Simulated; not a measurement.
# Se2I3Cl2B6, PBE: a self-consistent calculation at fixed positions

Program: an electronic-structure code (development build), plane waves with its own PAW datasets. The cell is a known structure type with other elements put in, then strained and with its atoms displaced. It was generated, and needn't be a real material.

## Input

Lengths are in Å, energies in eV and positions fractional. Keys for the starting density, mixing and convergence are left out.

```yaml
crystal:
  lattice:
    - [5.021279, 3.51511, -0.003104]
    - [5.008092, -3.49616, -0.062286]
    - [2.996449, -0.062158, -8.208518]
  atoms:
    - { symbol: Se, position: [0.846002, 0.84199, 0.7411] }
    - { symbol: Se, position: [0.154899, 0.178902, 0.265409] }
    - { symbol: I, position: [0.002381, 0.978735, 0.013472] }
    - { symbol: I, position: [0.431662, 0.427686, 0.822431] }
    - { symbol: I, position: [0.567998, 0.55941, 0.186893] }
    - { symbol: Cl, position: [0.286151, 0.297359, 0.633415] }
    - { symbol: Cl, position: [0.708607, 0.714155, 0.378903] }
    - { symbol: B, position: [0.719793, 0.116369, 0.855306] }
    - { symbol: B, position: [0.885356, 0.273871, 0.153964] }
    - { symbol: B, position: [0.270487, 0.88498, 0.15258] }
    - { symbol: B, position: [0.105183, 0.719531, 0.861474] }
    - { symbol: B, position: [0.353181, 0.357713, 0.137188] }
    - { symbol: B, position: [0.649341, 0.641953, 0.868647] }
kpoints:
  mp_grid: { grid: [3, 3, 3], shift: [0.5, 0.0, 0.5] }
magnetization:
  spin_polarized: false
scf:
  occupations: { method: fermi_dirac }
  lower_state_search: "off"
hamiltonian:
  pseudopotentials: { kind: paw }
  xc: pbe
basis:
  ecutwfc: 420
```

## Result

- Free energy: -36552.7408 eV per cell, -2811.7493 eV per atom (its zero depends on the PAW datasets)
- Energy extrapolated to zero smearing: -36552.6375 eV per cell
- Valence electrons: 115
- k-points at the start of the run: 14
- Spin: not polarised

Electrons near each atom are the smooth valence density's integral over a sphere (radii in Å: Se 1.40, I 1.40, Cl 1.28, B 1.15). The spheres may overlap, only waves up to 11 Å⁻¹ are summed, and the values aren't ionic charges.

| Atom | Electrons |
|---|---|
| Se 1 | 15.45 |
| Se 2 | 15.45 |
| I 3 | 15.34 |
| I 4 | 15.26 |
| I 5 | 15.24 |
| Cl 6 | 6.21 |
| Cl 7 | 6.19 |
| B 8 | 2.81 |
| B 9 | 2.84 |
| B 10 | 2.77 |
| B 11 | 2.89 |
| B 12 | 2.80 |
| B 13 | 2.63 |

Long-wave Fourier components of the smooth valence density, as its integral over the cell times exp(-iG·r), in electrons:

| h k l | d, Å | Re | Im |
|---|---|---|---|
| 0 0 1 | 8.188 | 27.0 | -1.61 |
| 1 0 0 | 5.645 | 1.47 | -0.20 |
| 0 1 0 | 5.595 | -1.42 | 0.02 |
| 0 1 1 | 5.184 | -5.54 | 2.09 |
| 1 0 1 | 5.143 | -4.25 | -1.00 |
| 1 1 1 | 4.876 | -18.3 | 2.19 |
| 1 1 0 | 4.699 | 13.0 | 3.47 |
| 1 0 -1 | 4.272 | 11.7 | 0.47 |
| 0 1 -1 | 4.206 | 12.7 | 0.58 |
| 0 0 2 | 4.094 | -31.6 | 0.10 |
| 1 1 2 | 3.817 | 3.44 | -2.10 |
| 0 1 2 | 3.719 | 11.4 | 1.37 |
| 1 0 2 | 3.674 | 9.12 | -2.24 |
| 1 1 -1 | 3.573 | 67.0 | 3.41 |

This state isn't known to be the ground state.
